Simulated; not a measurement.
# Si4Ni4Pr2, PBE: a self-consistent calculation at fixed positions

Program: an electronic-structure code (development build), plane waves with its own PAW datasets. The cell is strained, with displaced atoms. It was generated, and needn't be a real material.

## Input

Lengths are in Å, energies in eV and positions fractional. Keys for the starting density, mixing and convergence are left out.

```yaml
crystal:
  lattice:
    - [-2.022386, 6.221258, 4.895184]
    - [4.047979, -0.033627, 0.043761]
    - [1.955132, 2.097583, -4.953516]
  atoms:
    - { symbol: Si, position: [0.182312, 0.396354, 0.432814] }
    - { symbol: Si, position: [0.699958, 0.386853, 0.960186] }
    - { symbol: Si, position: [0.296886, 0.680847, 0.088892] }
    - { symbol: Si, position: [0.768205, 0.653566, 0.509652] }
    - { symbol: Ni, position: [0.074821, 0.634587, 0.692458] }
    - { symbol: Ni, position: [0.595314, 0.715537, 0.137175] }
    - { symbol: Ni, position: [0.373961, 0.27164, 0.814871] }
    - { symbol: Ni, position: [0.835234, 0.229605, 0.305645] }
    - { symbol: Pr, position: [0.979591, 0.965911, 0.99599] }
    - { symbol: Pr, position: [0.503936, 0.963254, 0.534755] }
kpoints:
  mp_grid: { grid: [3, 5, 4], shift: [0.0, 0.5, 0.0] }
magnetization:
  spin_polarized: false
scf:
  occupations: { method: fermi_dirac }
  lower_state_search: "off"
hamiltonian:
  pseudopotentials: { kind: paw }
  xc: pbe
basis:
  ecutwfc: 420
```

## Result

- Free energy: -39775.1897 eV per cell, -3977.5190 eV per atom (its zero depends on the PAW datasets)
- Energy extrapolated to zero smearing: -39774.7865 eV per cell
- Valence electrons: 114
- k-points at the start of the run: 31
- Spin: not polarised

Electrons near each atom are the smooth valence density's integral over a sphere (radii in Å: Si 1.40, Ni 1.38, Pr 1.40). The spheres may overlap, only waves up to 11 Å⁻¹ are summed, and the values aren't ionic charges.

| Atom | Electrons |
|---|---|
| Si 1 | 3.52 |
| Si 2 | 4.16 |
| Si 3 | 3.55 |
| Si 4 | 3.78 |
| Ni 5 | 17.64 |
| Ni 6 | 17.95 |
| Ni 7 | 17.72 |
| Ni 8 | 18.11 |
| Pr 9 | 10.47 |
| Pr 10 | 10.48 |

Long-wave Fourier components of the smooth valence density, as its integral over the cell times exp(-iG·r), in electrons:

| h k l | d, Å | Re | Im |
|---|---|---|---|
| 1 0 0 | 7.633 | -2.51 | 6.42 |
| 0 0 1 | 5.211 | 5.70 | 3.12 |
| 1 0 -1 | 4.960 | -39.7 | -3.40 |
| 1 0 1 | 3.854 | 25.9 | 3.43 |
| 2 0 0 | 3.817 | 15.6 | 2.56 |
| 0 1 0 | 3.775 | -3.56 | 0.30 |
| 1 -1 -1 | 3.720 | 0.14 | -1.48 |
| 1 -1 0 | 3.618 | -2.85 | 6.24 |
| 2 0 -1 | 3.562 | 3.28 | -13.5 |
| 0 1 1 | 3.549 | 0.91 | -3.79 |
| 1 1 0 | 3.190 | -4.57 | 6.42 |
| 2 -1 -1 | 3.170 | 0.35 | 2.60 |
| 2 -1 0 | 2.924 | -38.6 | -7.67 |
| 1 1 1 | 2.877 | -32.0 | -23.7 |

This state isn't known to be the ground state.
